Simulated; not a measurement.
# Ga8RuOs2, r2SCAN: a self-consistent calculation at fixed positions

Program: an electronic-structure code (development build), plane waves with its own PAW datasets. The cell is a known structure type with other elements put in, then strained and with its atoms displaced. It was generated, and needn't be a real material.

## Input

Lengths are in Å, energies in eV and positions fractional. Keys for the starting density, mixing and convergence are left out.

```yaml
crystal:
  lattice:
    - [4.045596, 0.000438, -0.0012]
    - [0.000438, 4.055712, -0.001171]
    - [-0.003092, -0.003017, 10.42672]
  atoms:
    - { symbol: Ga, position: [0.061734, 0.557271, 0.890481] }
    - { symbol: Ga, position: [0.506406, 0.938375, 0.887221] }
    - { symbol: Ga, position: [0.050768, 0.488781, 0.114385] }
    - { symbol: Ga, position: [0.473905, 0.018011, 0.12946] }
    - { symbol: Ga, position: [0.96262, 0.545128, 0.501929] }
    - { symbol: Ga, position: [0.457896, 0.947368, 0.491035] }
    - { symbol: Ru, position: [0.056902, 0.02542, 0.998681] }
    - { symbol: Os, position: [0.045126, 0.01592, 0.691263] }
    - { symbol: Os, position: [0.999445, 0.044827, 0.315325] }
    - { symbol: Ga, position: [0.535814, 0.532444, 0.681405] }
    - { symbol: Ga, position: [0.532139, 0.506536, 0.295675] }
kpoints:
  mp_grid: { grid: [5, 5, 2], shift: [0.5, 0.5, 0.0] }
magnetization:
  spin_polarized: false
scf:
  occupations: { method: fermi_dirac }
  lower_state_search: "off"
hamiltonian:
  pseudopotentials: { kind: paw }
  xc: r2scan
basis:
  ecutwfc: 500
```

## Result

- Free energy: -59003.1222 eV per cell, -5363.9202 eV per atom (its zero depends on the PAW datasets)
- Energy extrapolated to zero smearing: -59003.0267 eV per cell
- Valence electrons: 152
- k-points at the start of the run: 26
- Spin: not polarised

Electrons near each atom are the smooth valence density's integral over a sphere (radii in Å: Ga 1.40, Ru 1.40, Os 1.40). The spheres may overlap, only waves up to 11 Å⁻¹ are summed, and the values aren't ionic charges.

| Atom | Electrons |
|---|---|
| Ga 1 | 12.64 |
| Ga 2 | 12.60 |
| Ga 3 | 12.57 |
| Ga 4 | 12.62 |
| Ga 5 | 12.16 |
| Ga 6 | 12.17 |
| Ru 7 | 16.21 |
| Os 8 | 14.66 |
| Os 9 | 14.75 |
| Ga 10 | 12.08 |
| Ga 11 | 12.10 |

Long-wave Fourier components of the smooth valence density, as its integral over the cell times exp(-iG·r), in electrons:

| h k l | d, Å | Re | Im |
|---|---|---|---|
| 0 0 1 | 10.427 | 7.14 | -2.05 |
| 0 0 2 | 5.213 | 5.21 | -0.66 |
| 0 1 0 | 4.056 | 13.8 | 8.18 |
| 1 0 0 | 4.046 | 12.7 | -11.9 |
| 0 1 -1 | 3.781 | 18.7 | -3.07 |
| 0 1 1 | 3.779 | 0.30 | -2.90 |
| 1 0 -1 | 3.772 | 7.77 | -11.8 |
| 1 0 1 | 3.771 | 10.9 | -9.07 |
| 0 0 3 | 3.476 | 5.15 | 3.95 |
| 0 1 -2 | 3.202 | 14.4 | 2.64 |
| 0 1 2 | 3.200 | 2.13 | 9.75 |
| 1 0 -2 | 3.197 | 14.2 | -7.24 |
| 1 0 2 | 3.195 | 9.69 | -4.39 |
| 1 1 0 | 2.865 | -7.30 | -16.0 |

This state isn't known to be the ground state.
